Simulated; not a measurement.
# SiCs2I6, r2SCAN: a self-consistent calculation at fixed positions

Program: an electronic-structure code (development build), plane waves with its own PAW datasets. The cell is a known structure type with other elements put in, then strained and with its atoms displaced. It was generated, and needn't be a real material.

## Input

Lengths are in Å, energies in eV and positions fractional. Keys for the starting density, mixing and convergence are left out.

```yaml
crystal:
  lattice:
    - [0.013259, 5.84918, 5.852042]
    - [5.842988, 0.021365, 5.843936]
    - [5.86012, 5.858206, 0.004233]
  atoms:
    - { symbol: Si, position: [0.97486, 0.027802, 0.994594] }
    - { symbol: Cs, position: [0.256252, 0.244635, 0.242623] }
    - { symbol: Cs, position: [0.748508, 0.742805, 0.75251] }
    - { symbol: I, position: [0.801193, 0.250438, 0.174776] }
    - { symbol: I, position: [0.199053, 0.811049, 0.220236] }
    - { symbol: I, position: [0.224623, 0.785233, 0.780318] }
    - { symbol: I, position: [0.800599, 0.211615, 0.781462] }
    - { symbol: I, position: [0.214514, 0.229121, 0.780867] }
    - { symbol: I, position: [0.794429, 0.798124, 0.188233] }
kpoints:
  mp_grid: { grid: [3, 3, 3], shift: [0.5, 0.5, 0.0] }
magnetization:
  spin_polarized: false
scf:
  occupations: { method: gaussian, width: 0.047 }
  lower_state_search: "off"
hamiltonian:
  pseudopotentials: { kind: paw }
  xc: r2scan
basis:
  ecutwfc: 500
```

## Result

- Free energy: -57185.5432 eV per cell, -6353.9492 eV per atom (its zero depends on the PAW datasets)
- Energy extrapolated to zero smearing: -57185.5432 eV per cell
- Valence electrons: 124
- k-points at the start of the run: 14
- Spin: not polarised

Electrons near each atom are the smooth valence density's integral over a sphere (radii in Å: Si 1.40, Cs 1.40, I 1.40). The spheres may overlap, only waves up to 11 Å⁻¹ are summed, and the values aren't ionic charges.

| Atom | Electrons |
|---|---|
| Si 1 | 3.98 |
| Cs 2 | 6.67 |
| Cs 3 | 6.67 |
| I 4 | 15.26 |
| I 5 | 15.17 |
| I 6 | 15.16 |
| I 7 | 15.31 |
| I 8 | 15.19 |
| I 9 | 15.23 |

Long-wave Fourier components of the smooth valence density, as its integral over the cell times exp(-iG·r), in electrons:

| h k l | d, Å | Re | Im |
|---|---|---|---|
| 1 1 1 | 6.764 | 20.3 | -0.88 |
| 0 0 1 | 6.757 | 27.6 | 2.36 |
| 1 0 0 | 6.743 | 26.8 | -0.52 |
| 0 1 0 | 6.731 | 21.9 | -2.02 |
| 1 1 0 | 5.846 | 21.5 | -4.97 |
| 0 1 1 | 5.845 | 21.4 | -3.76 |
| 1 0 1 | 5.843 | 22.5 | 4.39 |
| 1 1 2 | 4.143 | -8.66 | 2.60 |
| 2 1 1 | 4.137 | -8.54 | -0.09 |
| 1 0 -1 | 4.135 | -5.83 | 7.52 |
| 1 2 1 | 4.132 | -10.9 | 3.14 |
| 0 1 -1 | 4.128 | -8.63 | -0.83 |
| 1 -1 0 | 4.122 | -7.67 | -0.66 |
| 2 1 2 | 3.530 | -3.73 | 1.76 |

This state isn't known to be the ground state.
